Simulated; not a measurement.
# Be2Li2P2, PBE: a self-consistent calculation at fixed positions

Program: an electronic-structure code (development build), plane waves with its own PAW datasets. The cell is disordered. It was generated, and needn't be a real material.

## Input

Lengths are in Å, energies in eV and positions fractional. Keys for the starting density, mixing and convergence are left out.

```yaml
crystal:
  lattice:
    - [5.062229, 0.153915, -0.494854]
    - [-1.038724, 3.850106, -0.50321]
    - [-0.596546, 0.21232, 4.086274]
  atoms:
    - { symbol: Be, position: [0.161855, 0.26395, 0.808927] }
    - { symbol: Be, position: [0.010376, 0.962895, 0.182866] }
    - { symbol: Li, position: [0.819917, 0.738246, 0.618434] }
    - { symbol: Li, position: [0.480814, 0.147309, 0.499775] }
    - { symbol: P, position: [0.726183, 0.389522, 0.07911] }
    - { symbol: P, position: [0.359239, 0.818111, 0.953965] }
kpoints:
  mp_grid: { grid: [4, 5, 5], shift: [0.0, 0.5, 0.5] }
magnetization:
  spin_polarized: false
scf:
  occupations: { method: fermi_dirac }
  lower_state_search: "off"
hamiltonian:
  pseudopotentials: { kind: paw }
  xc: pbe
basis:
  ecutwfc: 420
```

## Result

- Free energy: -2105.6679 eV per cell, -350.9447 eV per atom (its zero depends on the PAW datasets)
- Energy extrapolated to zero smearing: -2105.6426 eV per cell
- Valence electrons: 20
- k-points at the start of the run: 51
- Spin: not polarised

Electrons near each atom are the smooth valence density's integral over a sphere (radii in Å: Be 1.31, Li 1.40, P 1.39). The spheres may overlap, only waves up to 11 Å⁻¹ are summed, and the values aren't ionic charges.

| Atom | Electrons |
|---|---|
| Be 1 | 1.87 |
| Be 2 | 1.84 |
| Li 3 | 3.03 |
| Li 4 | 3.15 |
| P 5 | 4.45 |
| P 6 | 4.54 |

Long-wave Fourier components of the smooth valence density, as the integral over the cell of the density times exp(-iG·r), in electrons:

| h k l | d, Å | Re | Im |
|---|---|---|---|
| 1 0 0 | 4.808 | -2.08 | 1.43 |
| 0 0 1 | 3.999 | 2.20 | 0.92 |
| 0 1 0 | 3.907 | 0.99 | 0.45 |
| 1 0 -1 | 3.545 | -0.89 | -1.04 |
| 1 -1 0 | 3.448 | -1.39 | -3.99 |
| 0 1 -1 | 2.935 | 0.37 | 0.28 |
| 1 0 1 | 2.752 | 0.66 | -0.73 |
| 1 -1 -1 | 2.748 | -1.51 | 0.56 |
| 1 1 0 | 2.738 | -1.12 | -0.43 |
| 0 1 1 | 2.672 | -2.65 | 0.64 |
| 1 1 -1 | 2.518 | 3.79 | -1.49 |
| 1 -1 1 | 2.493 | -1.52 | 2.51 |
| 2 0 0 | 2.404 | -0.48 | 2.09 |
| 2 0 -1 | 2.337 | -0.57 | -0.22 |

This state isn't known to be the ground state.
